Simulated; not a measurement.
# KCl4, LDA: a self-consistent calculation at fixed positions

Program: an electronic-structure code (development build), plane waves with its own PAW datasets. The system is an isolated atom, molecule or cluster in a periodic box.

## Input

Lengths are in Å, energies in eV and positions fractional. Keys for the starting density, mixing and convergence are left out.

```yaml
crystal:
  lattice:
    - [12.174706, 0.0, 0.0]
    - [0.0, 12.174706, 0.0]
    - [0.0, 0.0, 12.174706]
  atoms:
    - { symbol: K, position: [0.5, 0.5, 0.5] }
    - { symbol: Cl, position: [0.63868207, 0.63868207, 0.63868207] }
    - { symbol: Cl, position: [0.63868207, 0.36131793, 0.36131793] }
    - { symbol: Cl, position: [0.36131793, 0.63868207, 0.36131793] }
    - { symbol: Cl, position: [0.36131793, 0.36131793, 0.63868207] }
kpoints:
  mp_grid: { grid: [1, 1, 1], shift: [0.0, 0.0, 0.0] }
magnetization:
  spin_polarized: true
scf:
  occupations: { method: fermi_dirac }
hamiltonian:
  pseudopotentials: { kind: paw }
  xc: lda
basis:
  ecutwfc: 420
```

## Result

- Free energy: -5670.5670 eV per cell, -1134.1134 eV per atom (its zero depends on the PAW datasets)
- Energy extrapolated to zero smearing: -5670.2544 eV per cell
- Valence electrons: 37
- k-points at the start of the run: 1
- Spin: collinear
- Total spin moment of the cell: about 3.0 μB

Electrons near each atom are the smooth valence density's integral over a sphere (radii in Å: K 1.40, Cl 1.28). The spheres may overlap, only waves up to 11 Å⁻¹ are summed, and the values aren't ionic charges. The spin moments are the program's own, from other spheres that don't overlap.

| Atom | Electrons | Spin moment, μB |
|---|---|---|
| K 1 | 7.85 | 0.01 |
| Cl 2 | 5.91 | 0.62 |
| Cl 3 | 5.91 | 0.62 |
| Cl 4 | 5.91 | 0.62 |
| Cl 5 | 5.91 | 0.62 |

Long-wave Fourier components of the smooth valence density, as its integral over the cell times exp(-iG·r), in electrons:

| h k l | d, Å | Re | Im |
|---|---|---|---|
| 0 0 1 | 12.175 | -25.7 | 0.00 |
| 0 1 0 | 12.175 | -25.7 | 0.00 |
| 1 0 0 | 12.175 | -25.7 | 0.00 |
| 0 1 1 | 8.609 | 18.7 | 0.00 |
| 0 1 -1 | 8.609 | 18.7 | 0.00 |
| 1 0 1 | 8.609 | 18.7 | 0.00 |
| 1 0 -1 | 8.609 | 18.7 | 0.00 |
| 1 1 0 | 8.609 | 18.7 | 0.00 |
| 1 -1 0 | 8.609 | 18.7 | 0.00 |
| 1 1 1 | 7.029 | -14.3 | -11.1 |
| 1 1 -1 | 7.029 | -14.3 | 11.1 |
| 1 -1 1 | 7.029 | -14.3 | 11.1 |
| 1 -1 -1 | 7.029 | -14.3 | -11.1 |
| 0 0 2 | 6.087 | 3.36 | 0.00 |

This state isn't known to be the ground state.
